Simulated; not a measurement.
# Bi2Na6, a composed functional: a self-consistent calculation at fixed positions

Program: an electronic-structure code (development build), plane waves with its own PAW datasets. The cell is strained, with displaced atoms. It was generated, and needn't be a real material.

## Input

Lengths are in Å, energies in eV and positions fractional. Keys for the starting density, mixing and convergence are left out.

```yaml
crystal:
  lattice:
    - [5.427448, -0.01343, -0.100563]
    - [-2.725355, 4.686845, -0.022978]
    - [-0.178218, -0.149915, 9.689345]
  atoms:
    - { symbol: Bi, position: [0.337085, 0.674987, 0.265871] }
    - { symbol: Bi, position: [0.706994, 0.348534, 0.760126] }
    - { symbol: Na, position: [0.02862, 0.011367, 0.240883] }
    - { symbol: Na, position: [0.008518, 0.015176, 0.773206] }
    - { symbol: Na, position: [0.332069, 0.670256, 0.592619] }
    - { symbol: Na, position: [0.707836, 0.355182, 0.077863] }
    - { symbol: Na, position: [0.332265, 0.674571, 0.92393] }
    - { symbol: Na, position: [0.679269, 0.336411, 0.39607] }
kpoints:
  mp_grid: { grid: [4, 4, 2], shift: [0.5, 0.0, 0.5] }
magnetization:
  spin_polarized: false
scf:
  occupations: { method: fermi_dirac }
  lower_state_search: "off"
hamiltonian:
  pseudopotentials: { kind: paw }
  xc: { exchange: slater, correlation: pbe }
basis:
  ecutwfc: 420
```

## Result

- Free energy: -32708.0044 eV per cell, -4088.5006 eV per atom (its zero depends on the PAW datasets)
- Energy extrapolated to zero smearing: -32708.0029 eV per cell
- Valence electrons: 84
- k-points at the start of the run: 16
- Spin: not polarised

Electrons near each atom are the smooth valence density's integral over a sphere (radii in Å: Bi 1.40, Na 1.40). The spheres may overlap, only waves up to 11 Å⁻¹ are summed, and the values aren't ionic charges.

| Atom | Electrons |
|---|---|
| Bi 1 | 12.91 |
| Bi 2 | 12.90 |
| Na 3 | 8.30 |
| Na 4 | 8.30 |
| Na 5 | 8.24 |
| Na 6 | 8.27 |
| Na 7 | 8.26 |
| Na 8 | 8.24 |

Long-wave Fourier components of the smooth valence density, as its integral over the cell times exp(-iG·r), in electrons:

| h k l | d, Å | Re | Im |
|---|---|---|---|
| 0 0 1 | 9.681 | 2.45 | -0.61 |
| 0 0 2 | 4.840 | -24.1 | 5.40 |
| 1 -1 0 | 4.705 | -15.0 | 0.76 |
| 1 0 0 | 4.681 | -6.63 | 0.46 |
| 0 1 0 | 4.678 | -12.4 | 0.53 |
| 1 0 -1 | 4.295 | 8.93 | 0.21 |
| 0 1 -1 | 4.265 | -4.56 | -0.86 |
| 1 -1 -1 | 4.259 | -2.77 | -0.91 |
| 1 -1 1 | 4.205 | 3.79 | -2.10 |
| 0 1 1 | 4.162 | 5.43 | -1.79 |
| 1 0 1 | 4.138 | -3.59 | 3.91 |
| 1 0 -2 | 3.448 | -10.9 | 1.09 |
| 0 1 -2 | 3.418 | -12.1 | 1.62 |
| 1 -1 -2 | 3.402 | -11.2 | 1.39 |

This state isn't known to be the ground state.
